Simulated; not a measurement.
# Ag8Te4, r2SCAN with spin-orbit coupling: a self-consistent calculation at fixed positions

Program: an electronic-structure code (development build), plane waves with its own PAW datasets. The cell matches entry 2001429 of the Crystallography Open Database, at 1.037 times its volume per atom.

## Input

Lengths are in Å, energies in eV and positions fractional. Keys for the starting density, mixing and convergence are left out.

```yaml
crystal:
  lattice:
    - [3.161177, 0.0, 7.51816]
    - [0.0, 4.522098, 0.0]
    - [-8.262849, 0.0, 0.0]
  atoms:
    - { symbol: Ag, position: [0.37099, 0.1507, 0.35219] }
    - { symbol: Ag, position: [0.12901, 0.6507, 0.14781] }
    - { symbol: Ag, position: [0.62901, 0.8493, 0.64781] }
    - { symbol: Ag, position: [0.87099, 0.3493, 0.85219] }
    - { symbol: Ag, position: [0.99566, 0.8383, 0.66296] }
    - { symbol: Ag, position: [0.50434, 0.3383, 0.83704] }
    - { symbol: Ag, position: [0.00434, 0.1617, 0.33704] }
    - { symbol: Ag, position: [0.49566, 0.6617, 0.16296] }
    - { symbol: Te, position: [0.24247, 0.1584, 0.97068] }
    - { symbol: Te, position: [0.25753, 0.6584, 0.52932] }
    - { symbol: Te, position: [0.75753, 0.8416, 0.02932] }
    - { symbol: Te, position: [0.74247, 0.3416, 0.47068] }
kpoints:
  mp_grid: { grid: [3, 4, 3], shift: [0.0, 0.5, 0.5] }
magnetization:
  noncollinear: true
  spin_orbit: true
scf:
  occupations: { method: fermi_dirac, width: 0.1292 }
hamiltonian:
  pseudopotentials: { kind: paw_fr }
  xc: r2scan
basis:
  ecutwfc: 500
```

## Result

- Free energy: -88704.8755 eV per cell, -7392.0730 eV per atom (its zero depends on the PAW datasets)
- Energy extrapolated to zero smearing: -88704.8660 eV per cell
- Valence electrons: 216
- k-points at the start of the run: 10
- Spin: spinor wavefunctions, with every site's spin moment under 0.01 μB

Electrons near each atom are the smooth valence density's integral over a sphere (radii in Å: Ag 1.40, Te 1.40). The spheres may overlap, only waves up to 11 Å⁻¹ are summed, and the values aren't ionic charges.

| Atom | Electrons |
|---|---|
| Ag 1 | 18.02 |
| Ag 2 | 18.02 |
| Ag 3 | 18.02 |
| Ag 4 | 18.02 |
| Ag 5 | 17.96 |
| Ag 6 | 17.96 |
| Ag 7 | 17.96 |
| Ag 8 | 17.96 |
| Te 9 | 14.11 |
| Te 10 | 14.11 |
| Te 11 | 14.11 |
| Te 12 | 14.11 |

Long-wave Fourier components of the smooth valence density, as its integral over the cell times exp(-iG·r), in electrons:

| h k l | d, Å | Re | Im |
|---|---|---|---|
| 1 0 -1 | 6.837 | 26.8 | 0.00 |
| 1 0 1 | 4.542 | -33.2 | 0.00 |
| 0 1 1 | 3.888 | -12.4 | 0.00 |
| 0 1 -1 | 3.888 | -12.4 | 0.00 |
| 1 1 0 | 3.875 | 8.45 | 0.00 |
| 1 -1 0 | 3.875 | 8.45 | 0.00 |
| 0 0 2 | 3.808 | -1.33 | 0.00 |
| 1 1 -1 | 3.772 | 0.19 | 0.00 |
| 1 -1 -1 | 3.772 | -0.19 | 0.00 |
| 2 0 0 | 3.759 | 10.5 | 0.00 |
| 2 0 -2 | 3.419 | -14.5 | 0.00 |
| 1 1 1 | 3.205 | -27.8 | 0.00 |
| 1 -1 1 | 3.205 | 27.8 | 0.00 |
| 1 1 -2 | 3.036 | -34.4 | 0.00 |

This state isn't known to be the ground state.
